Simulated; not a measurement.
# LuAu6OsBa2, PBE: a self-consistent calculation at fixed positions

Program: an electronic-structure code (development build), plane waves with its own PAW datasets. The cell is a known structure type with other elements put in, at an estimated volume. It was generated, and needn't be a real material.

## Input

Lengths are in Å, energies in eV and positions fractional. Keys for the starting density, mixing and convergence are left out.

```yaml
crystal:
  lattice:
    - [0.0, 4.742204, 4.742204]
    - [4.742204, 0.0, 4.742204]
    - [4.742204, 4.742204, 0.0]
  atoms:
    - { symbol: Lu, position: [0.0, 0.0, 0.0] }
    - { symbol: Au, position: [0.7369, 0.2631, 0.2631] }
    - { symbol: Au, position: [0.2631, 0.7369, 0.2631] }
    - { symbol: Au, position: [0.2631, 0.7369, 0.7369] }
    - { symbol: Au, position: [0.7369, 0.2631, 0.7369] }
    - { symbol: Au, position: [0.2631, 0.2631, 0.7369] }
    - { symbol: Au, position: [0.7369, 0.7369, 0.2631] }
    - { symbol: Os, position: [0.5, 0.5, 0.5] }
    - { symbol: Ba, position: [0.25, 0.25, 0.25] }
    - { symbol: Ba, position: [0.75, 0.75, 0.75] }
kpoints:
  mp_grid: { grid: [4, 4, 4], shift: [0.0, 0.0, 0.0] }
magnetization:
  spin_polarized: false
scf:
  occupations: { method: fermi_dirac, width: 0.0614 }
  lower_state_search: "off"
hamiltonian:
  pseudopotentials: { kind: paw }
  xc: pbe
basis:
  ecutwfc: 420
```

## Result

- Free energy: -116904.3206 eV per cell, -11690.4321 eV per atom (its zero depends on the PAW datasets)
- Energy extrapolated to zero smearing: -116904.2848 eV per cell
- Valence electrons: 175
- k-points at the start of the run: 8
- Spin: not polarised

Electrons near each atom are the smooth valence density's integral over a sphere (radii in Å: Lu 1.40, Au 1.40, Os 1.40, Ba 1.40). The spheres may overlap, only waves up to 11 Å⁻¹ are summed, and the values aren't ionic charges.

| Atom | Electrons |
|---|---|
| Lu 1 | 23.81 |
| Au 2 | 18.31 |
| Au 3 | 18.31 |
| Au 4 | 18.31 |
| Au 5 | 18.31 |
| Au 6 | 18.31 |
| Au 7 | 18.31 |
| Os 8 | 16.59 |
| Ba 9 | 7.42 |
| Ba 10 | 7.42 |

Long-wave Fourier components of the smooth valence density, as its integral over the cell times exp(-iG·r), in electrons:

| h k l | d, Å | Re | Im |
|---|---|---|---|
| 0 0 1 | 5.476 | 0.59 | 0.00 |
| 0 1 0 | 5.476 | 0.59 | 0.00 |
| 1 0 0 | 5.476 | 0.59 | 0.00 |
| 1 1 1 | 5.476 | 0.59 | 0.00 |
| 0 1 1 | 4.742 | 52.7 | 0.00 |
| 1 0 1 | 4.742 | 52.7 | 0.00 |
| 1 1 0 | 4.742 | 52.7 | 0.00 |
| 0 1 -1 | 3.353 | 11.6 | 0.00 |
| 1 0 -1 | 3.353 | 11.6 | 0.00 |
| 1 1 2 | 3.353 | 11.6 | 0.00 |
| 1 2 1 | 3.353 | 11.6 | 0.00 |
| 1 -1 0 | 3.353 | 11.6 | 0.00 |
| 2 1 1 | 3.353 | 11.6 | 0.00 |
| 0 1 2 | 2.860 | 9.83 | 0.00 |

This state isn't known to be the ground state.
